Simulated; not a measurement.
# F, a composed functional: a self-consistent calculation at fixed positions

Program: an electronic-structure code (development build), plane waves with its own PAW datasets. The system is an isolated atom, molecule or cluster in a periodic box.

## Input

Lengths are in Å, energies in eV and positions fractional. Keys for the starting density, mixing and convergence are left out.

```yaml
crystal:
  lattice:
    - [10.614518, 0.0, 0.0]
    - [0.0, 10.614518, 0.0]
    - [0.0, 0.0, 10.614518]
  atoms:
    - { symbol: F, position: [0.5, 0.5, 0.5], spin: 1.0 }
kpoints:
  mp_grid: { grid: [1, 1, 1], shift: [0.0, 0.0, 0.0] }
magnetization:
  spin_polarized: true
scf:
  occupations: { method: gaussian, width: 0.1138 }
hamiltonian:
  pseudopotentials: { kind: paw }
  xc: { exchange: pbe, correlation: vwn5 }
basis:
  ecutwfc: 420
```

## Result

- Free energy: -813.9345 eV per cell, -813.9345 eV per atom (its zero depends on the PAW datasets)
- Energy extrapolated to zero smearing: -813.9345 eV per cell
- Valence electrons: 7
- k-points at the start of the run: 1 (the crystal's symmetry wasn't imposed)
- Spin: collinear
- Total spin moment of the cell: about 1.0 μB

Electrons near each atom are the smooth valence density's integral over a sphere (radii in Å: F 0.96). The spheres may overlap, only waves up to 11 Å⁻¹ are summed, and the values aren't ionic charges. The spin moments are the program's own, from other spheres that don't overlap.

| Atom | Electrons | Spin moment, μB |
|---|---|---|
| F 1 | 6.24 | 1.00 |

Long-wave Fourier components of the smooth valence density, as its integral over the cell times exp(-iG·r), in electrons:

| h k l | d, Å | Re | Im |
|---|---|---|---|
| 0 0 1 | 10.614 | -6.82 | 0.00 |
| 0 1 0 | 10.614 | -6.82 | 0.00 |
| 1 0 0 | 10.614 | -6.85 | 0.00 |
| 0 1 1 | 7.506 | 6.64 | 0.00 |
| 0 1 -1 | 7.506 | 6.64 | 0.00 |
| 1 0 1 | 7.506 | 6.67 | 0.00 |
| 1 0 -1 | 7.506 | 6.68 | 0.00 |
| 1 1 0 | 7.506 | 6.67 | 0.00 |
| 1 -1 0 | 7.506 | 6.68 | 0.00 |
| 1 1 1 | 6.128 | -6.50 | 0.00 |
| 1 1 -1 | 6.128 | -6.50 | 0.00 |
| 1 -1 1 | 6.128 | -6.51 | 0.00 |
| 1 -1 -1 | 6.128 | -6.52 | 0.00 |
| 0 0 2 | 5.307 | 6.31 | 0.00 |

This state isn't known to be the ground state.
